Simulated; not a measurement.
# Sb2Be2Na2, PBEsol: a self-consistent calculation at fixed positions

Program: an electronic-structure code (development build), plane waves with its own PAW datasets. The cell is strained, with displaced atoms. It was generated, and needn't be a real material.

## Input

Lengths are in Å, energies in eV and positions fractional. Keys for the starting density, mixing and convergence are left out.

```yaml
crystal:
  lattice:
    - [4.120121, 0.014095, -0.033649]
    - [-2.047854, 3.490132, 0.01129]
    - [-0.075678, -0.014373, 9.217721]
  atoms:
    - { symbol: Sb, position: [0.30609, 0.682381, 0.241871] }
    - { symbol: Sb, position: [0.692315, 0.331429, 0.77216] }
    - { symbol: Be, position: [0.333783, 0.624623, 0.754816] }
    - { symbol: Be, position: [0.668103, 0.31456, 0.243665] }
    - { symbol: Na, position: [0.983017, 0.971175, 0.002102] }
    - { symbol: Na, position: [0.985937, 0.989923, 0.502991] }
kpoints:
  mp_grid: { grid: [5, 5, 2], shift: [0.5, 0.0, 0.0] }
magnetization:
  spin_polarized: false
scf:
  occupations: { method: fermi_dirac }
  lower_state_search: "off"
hamiltonian:
  pseudopotentials: { kind: paw }
  xc: pbesol
basis:
  ecutwfc: 420
```

## Result

- Free energy: -15949.2338 eV per cell, -2658.2056 eV per atom (its zero depends on the PAW datasets)
- Energy extrapolated to zero smearing: -15949.2297 eV per cell
- Valence electrons: 52
- k-points at the start of the run: 26
- Spin: not polarised

Electrons near each atom are the smooth valence density's integral over a sphere (radii in Å: Sb 1.40, Be 1.31, Na 1.40). The spheres may overlap, only waves up to 11 Å⁻¹ are summed, and the values aren't ionic charges.

| Atom | Electrons |
|---|---|
| Sb 1 | 13.38 |
| Sb 2 | 13.36 |
| Be 3 | 1.93 |
| Be 4 | 1.99 |
| Na 5 | 8.30 |
| Na 6 | 8.21 |

Long-wave Fourier components of the smooth valence density, as the integral over the cell of the density times exp(-iG·r), in electrons:

| h k l | d, Å | Re | Im |
|---|---|---|---|
| 0 0 1 | 9.217 | 2.81 | -0.07 |
| 0 0 2 | 4.608 | -10.1 | 1.53 |
| 1 0 0 | 3.560 | 6.16 | 1.35 |
| 1 -1 0 | 3.539 | -0.32 | -0.89 |
| 0 1 0 | 3.497 | 4.03 | 1.96 |
| 1 0 -1 | 3.339 | 16.2 | 0.95 |
| 1 -1 -1 | 3.318 | -14.1 | -2.39 |
| 1 0 1 | 3.304 | -17.5 | 0.89 |
| 1 -1 1 | 3.290 | 11.6 | -0.35 |
| 0 1 -1 | 3.273 | -16.9 | 0.96 |
| 0 1 1 | 3.266 | 14.9 | -0.79 |
| 0 0 3 | 3.072 | -5.19 | 0.78 |
| 1 0 -2 | 2.839 | 22.1 | 2.50 |
| 1 -1 -2 | 2.824 | 22.2 | 1.21 |

This state isn't known to be the ground state.
